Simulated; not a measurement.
# Sb3CuHf2, r2SCAN: a self-consistent calculation at fixed positions

Program: an electronic-structure code (development build), plane waves with its own PAW datasets. The cell is strained, with displaced atoms. It was generated, and needn't be a real material.

## Input

Lengths are in Å, energies in eV and positions fractional. Keys for the starting density, mixing and convergence are left out.

```yaml
crystal:
  lattice:
    - [3.808594, -0.014084, -0.021765]
    - [-0.014084, 3.902266, 0.016344]
    - [-0.047702, 0.03582, 8.421173]
  atoms:
    - { symbol: Sb, position: [0.592194, 0.415709, 0.977008] }
    - { symbol: Cu, position: [0.012057, 0.985902, 0.969434] }
    - { symbol: Hf, position: [0.024868, 0.42867, 0.711184] }
    - { symbol: Hf, position: [0.502611, 0.026746, 0.295331] }
    - { symbol: Sb, position: [0.92403, 0.5749, 0.379054] }
    - { symbol: Sb, position: [0.534862, 0.970738, 0.624616] }
kpoints:
  mp_grid: { grid: [5, 5, 2], shift: [0.0, 0.5, 0.5] }
magnetization:
  spin_polarized: false
scf:
  occupations: { method: fermi_dirac, width: 0.0255 }
  lower_state_search: "off"
hamiltonian:
  pseudopotentials: { kind: paw }
  xc: r2scan
basis:
  ecutwfc: 500
```

## Result

- Free energy: -57594.5630 eV per cell, -9599.0938 eV per atom (its zero depends on the PAW datasets)
- Energy extrapolated to zero smearing: -57594.5587 eV per cell
- Valence electrons: 116
- k-points at the start of the run: 25
- Spin: not polarised

Electrons near each atom are the smooth valence density's integral over a sphere (radii in Å: Sb 1.40, Cu 1.40, Hf 1.40). The spheres may overlap, only waves up to 11 Å⁻¹ are summed, and the values aren't ionic charges.

| Atom | Electrons |
|---|---|
| Sb 1 | 13.32 |
| Cu 2 | 18.67 |
| Hf 3 | 24.17 |
| Hf 4 | 24.10 |
| Sb 5 | 13.56 |
| Sb 6 | 13.50 |

Long-wave Fourier components of the smooth valence density, as its integral over the cell times exp(-iG·r), in electrons:

| h k l | d, Å | Re | Im |
|---|---|---|---|
| 0 0 1 | 8.421 | -0.99 | 6.00 |
| 0 0 2 | 4.210 | -9.26 | 10.8 |
| 0 1 0 | 3.902 | 9.40 | -9.27 |
| 1 0 0 | 3.808 | 5.96 | 9.05 |
| 0 1 1 | 3.552 | 12.3 | -25.4 |
| 0 1 -1 | 3.529 | -2.36 | 14.4 |
| 1 0 -1 | 3.485 | 3.97 | -25.2 |
| 1 0 1 | 3.455 | 12.5 | 25.1 |
| 0 1 2 | 2.874 | 1.66 | 9.34 |
| 0 1 -2 | 2.850 | 8.77 | 2.71 |
| 1 0 -2 | 2.840 | 10.5 | 3.33 |
| 1 0 2 | 2.808 | 1.76 | 7.97 |
| 0 0 3 | 2.807 | 54.6 | 9.35 |
| 1 -1 0 | 2.735 | -24.4 | -6.15 |

This state isn't known to be the ground state.
